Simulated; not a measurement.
# Mn2V2As2, a composed functional: a self-consistent calculation at fixed positions

Program: an electronic-structure code (development build), plane waves with its own PAW datasets. The cell is strained, with displaced atoms. It was generated, and needn't be a real material.

## Input

Lengths are in Å, energies in eV and positions fractional. Keys for the starting density, mixing and convergence are left out.

```yaml
crystal:
  lattice:
    - [3.664829, 0.025924, -0.030204]
    - [0.025924, 3.656119, -0.005887]
    - [-0.05261, -0.010255, 6.335075]
  atoms:
    - { symbol: Mn, position: [0.006684, 0.501591, 0.342898] }
    - { symbol: Mn, position: [0.479098, 0.032869, 0.668472] }
    - { symbol: V, position: [0.00797, 0.009188, 0.000148] }
    - { symbol: V, position: [0.509258, 0.529673, 0.983631] }
    - { symbol: As, position: [0.981595, 0.500616, 0.721149] }
    - { symbol: As, position: [0.512726, 0.004661, 0.275899] }
kpoints:
  mp_grid: { grid: [5, 5, 3], shift: [0.5, 0.0, 0.0] }
magnetization:
  spin_polarized: false
scf:
  occupations: { method: fermi_dirac, width: 0.1004 }
  lower_state_search: "off"
hamiltonian:
  pseudopotentials: { kind: paw }
  xc: { exchange: { b88: 0.7, pbe: 0.3 }, correlation: vwn5 }
basis:
  ecutwfc: 420
```

## Result

- Free energy: -23543.9683 eV per cell, -3923.9947 eV per atom (its zero depends on the PAW datasets)
- Energy extrapolated to zero smearing: -23543.8452 eV per cell
- Valence electrons: 86
- k-points at the start of the run: 38
- Spin: not polarised

Electrons near each atom are the smooth valence density's integral over a sphere (radii in Å: Mn 1.40, V 1.40, As 1.40). The spheres may overlap, only waves up to 11 Å⁻¹ are summed, and the values aren't ionic charges.

| Atom | Electrons |
|---|---|
| Mn 1 | 14.56 |
| Mn 2 | 14.63 |
| V 3 | 12.60 |
| V 4 | 12.62 |
| As 5 | 14.62 |
| As 6 | 14.49 |

Long-wave Fourier components of the smooth valence density, as its integral over the cell times exp(-iG·r), in electrons:

| h k l | d, Å | Re | Im |
|---|---|---|---|
| 0 0 1 | 6.334 | 4.32 | 1.66 |
| 1 0 0 | 3.664 | 0.05 | 0.27 |
| 0 1 0 | 3.656 | -0.10 | -1.34 |
| 1 0 -1 | 3.195 | -1.30 | -0.50 |
| 0 1 -1 | 3.171 | -0.37 | 5.40 |
| 0 0 2 | 3.167 | -12.3 | 2.14 |
| 0 1 1 | 3.162 | 2.69 | -0.97 |
| 1 0 1 | 3.149 | -0.39 | 1.81 |
| 1 1 0 | 2.607 | -22.4 | -1.47 |
| 1 -1 0 | 2.570 | -21.5 | -2.46 |
| 1 1 -1 | 2.422 | 24.1 | -3.43 |
| 1 0 -2 | 2.416 | 2.03 | -9.29 |
| 1 1 1 | 2.399 | 27.6 | -2.61 |
| 0 1 -2 | 2.397 | 0.93 | 13.3 |

This state isn't known to be the ground state.
